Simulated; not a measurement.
# Sr2F2Os2P2, PBE: a self-consistent calculation at fixed positions

Program: an electronic-structure code (development build), plane waves with its own PAW datasets. The cell is a known structure type with other elements put in, then strained and with its atoms displaced. It was generated, and needn't be a real material.

## Input

Lengths are in Å, energies in eV and positions fractional. Keys for the starting density, mixing and convergence are left out.

```yaml
crystal:
  lattice:
    - [3.930459, 0.014344, -0.016365]
    - [0.014344, 3.963947, 0.007605]
    - [-0.036578, 0.016999, 8.802835]
  atoms:
    - { symbol: Sr, position: [0.257988, 0.200907, 0.343972] }
    - { symbol: Sr, position: [0.748574, 0.751374, 0.658704] }
    - { symbol: F, position: [0.260008, 0.751655, 0.487951] }
    - { symbol: F, position: [0.739987, 0.260384, 0.488669] }
    - { symbol: Os, position: [0.232048, 0.686062, 0.00618], spin: 2, spin_axis: [0.11774, 0.82327, 0.5553] }
    - { symbol: Os, position: [0.807451, 0.29979, 0.003116], spin: 2, spin_axis: [-0.39332, -0.54945, 0.73716] }
    - { symbol: P, position: [0.752997, 0.740533, 0.14328] }
    - { symbol: P, position: [0.251756, 0.269634, 0.875979] }
kpoints:
  mp_grid: { grid: [5, 5, 2], shift: [0.0, 0.5, 0.5] }
magnetization:
  noncollinear: true
  spin_orbit: false
scf:
  occupations: { method: fermi_dirac }
hamiltonian:
  pseudopotentials: { kind: paw }
  xc: pbe
basis:
  ecutwfc: 420
```

## Result

- Free energy: -32991.0962 eV per cell, -4123.8870 eV per atom (its zero depends on the PAW datasets)
- Energy extrapolated to zero smearing: -32991.0698 eV per cell
- Valence electrons: 76
- k-points at the start of the run: 25
- Spin: spinor wavefunctions, with every site's spin moment under 0.01 μB

Electrons near each atom are the smooth valence density's integral over a sphere (radii in Å: Sr 1.40, F 0.96, Os 1.40, P 1.39). The spheres may overlap, only waves up to 11 Å⁻¹ are summed, and the values aren't ionic charges.

| Atom | Electrons |
|---|---|
| Sr 1 | 8.20 |
| Sr 2 | 8.05 |
| F 3 | 6.76 |
| F 4 | 6.75 |
| Os 5 | 15.80 |
| Os 6 | 15.77 |
| P 7 | 5.49 |
| P 8 | 6.08 |

Long-wave Fourier components of the smooth valence density, as its integral over the cell times exp(-iG·r), in electrons:

| h k l | d, Å | Re | Im |
|---|---|---|---|
| 0 0 1 | 8.803 | 12.4 | -2.18 |
| 0 0 2 | 4.401 | 30.7 | 0.70 |
| 0 1 0 | 3.964 | -7.03 | -0.08 |
| 1 0 0 | 3.930 | 4.24 | -0.69 |
| 0 1 1 | 3.620 | -13.8 | -1.88 |
| 0 1 -1 | 3.609 | -3.29 | 0.62 |
| 1 0 -1 | 3.600 | 11.9 | -0.84 |
| 1 0 1 | 3.578 | 0.09 | -0.71 |
| 0 1 2 | 2.951 | 4.63 | 0.54 |
| 1 0 -2 | 2.944 | -7.78 | -0.53 |
| 0 1 -2 | 2.940 | -18.8 | -2.38 |
| 0 0 3 | 2.934 | 13.0 | -3.64 |
| 1 0 2 | 2.920 | 14.8 | -1.55 |
| 1 1 0 | 2.801 | 13.0 | -2.48 |

This state isn't known to be the ground state.
